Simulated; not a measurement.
# MoNbP2O10, r2SCAN: a self-consistent calculation at fixed positions

Program: an electronic-structure code (development build), plane waves with its own PAW datasets. The cell is a crystal's, with a point defect. It was generated, and needn't be a real material.

## Input

Lengths are in Å, energies in eV and positions fractional. Keys for the starting density, mixing and convergence are left out.

```yaml
crystal:
  lattice:
    - [6.536641, -0.283844, 0.051224]
    - [-0.283844, 6.383683, -0.204446]
    - [0.032897, -0.131298, 4.048823]
  atoms:
    - { symbol: Mo, position: [0.26033, 0.255317, 0.798313] }
    - { symbol: Nb, position: [0.761201, 0.769974, 0.233316] }
    - { symbol: P, position: [0.233779, 0.76113, 0.483034] }
    - { symbol: P, position: [0.75163, 0.268583, 0.501521] }
    - { symbol: O, position: [0.24941, 0.253585, 0.228786] }
    - { symbol: O, position: [0.720366, 0.74567, 0.802402] }
    - { symbol: O, position: [0.759096, 0.421295, 0.264499] }
    - { symbol: O, position: [0.053071, 0.757474, 0.248162] }
    - { symbol: O, position: [0.751042, 0.052385, 0.277793] }
    - { symbol: O, position: [0.466629, 0.762824, 0.29961] }
    - { symbol: O, position: [0.244267, 0.563394, 0.706345] }
    - { symbol: O, position: [0.953731, 0.277311, 0.750864] }
    - { symbol: O, position: [0.242249, 0.956482, 0.705717] }
    - { symbol: O, position: [0.556816, 0.239728, 0.728983] }
kpoints:
  mp_grid: { grid: [3, 3, 5], shift: [0.5, 0.5, 0.5] }
magnetization:
  spin_polarized: false
scf:
  occupations: { method: cold, width: 0.1733 }
  lower_state_search: "off"
hamiltonian:
  pseudopotentials: { kind: paw }
  xc: r2scan
basis:
  ecutwfc: 500
```

## Result

- Free energy: -16740.4092 eV per cell, -1195.7435 eV per atom (its zero depends on the PAW datasets)
- Energy extrapolated to zero smearing: -16740.3947 eV per cell
- Valence electrons: 97
- k-points at the start of the run: 23
- Spin: not polarised

Electrons near each atom are the smooth valence density's integral over a sphere (radii in Å: Mo 1.40, Nb 1.40, P 1.39, O 0.95). The spheres may overlap, only waves up to 11 Å⁻¹ are summed, and the values aren't ionic charges.

| Atom | Electrons |
|---|---|
| Mo 1 | 13.35 |
| Nb 2 | 12.41 |
| P 3 | 8.96 |
| P 4 | 9.35 |
| O 5 | 5.74 |
| O 6 | 5.78 |
| O 7 | 6.06 |
| O 8 | 6.01 |
| O 9 | 6.01 |
| O 10 | 5.86 |
| O 11 | 5.86 |
| O 12 | 5.80 |
| O 13 | 6.04 |
| O 14 | 5.93 |

Long-wave Fourier components of the smooth valence density, as its integral over the cell times exp(-iG·r), in electrons:

| h k l | d, Å | Re | Im |
|---|---|---|---|
| 1 0 0 | 6.517 | 0.08 | -0.43 |
| 0 1 0 | 6.356 | 1.17 | -1.77 |
| 1 -1 0 | 4.762 | 8.86 | 0.58 |
| 1 1 0 | 4.364 | -11.4 | 0.91 |
| 0 0 1 | 4.042 | -4.99 | 0.18 |
| 0 1 -1 | 3.513 | -19.2 | 0.42 |
| 1 0 1 | 3.453 | 20.7 | -1.17 |
| 1 0 -1 | 3.417 | -17.8 | 2.31 |
| 0 1 1 | 3.317 | 17.2 | -4.30 |
| 2 0 0 | 3.259 | -30.6 | -1.72 |
| 0 2 0 | 3.178 | -31.7 | 5.18 |
| 1 -1 1 | 3.171 | 10.9 | -0.23 |
| 1 1 -1 | 3.020 | -11.4 | 2.17 |
| 2 -1 0 | 3.008 | -3.66 | -3.43 |

This state isn't known to be the ground state.
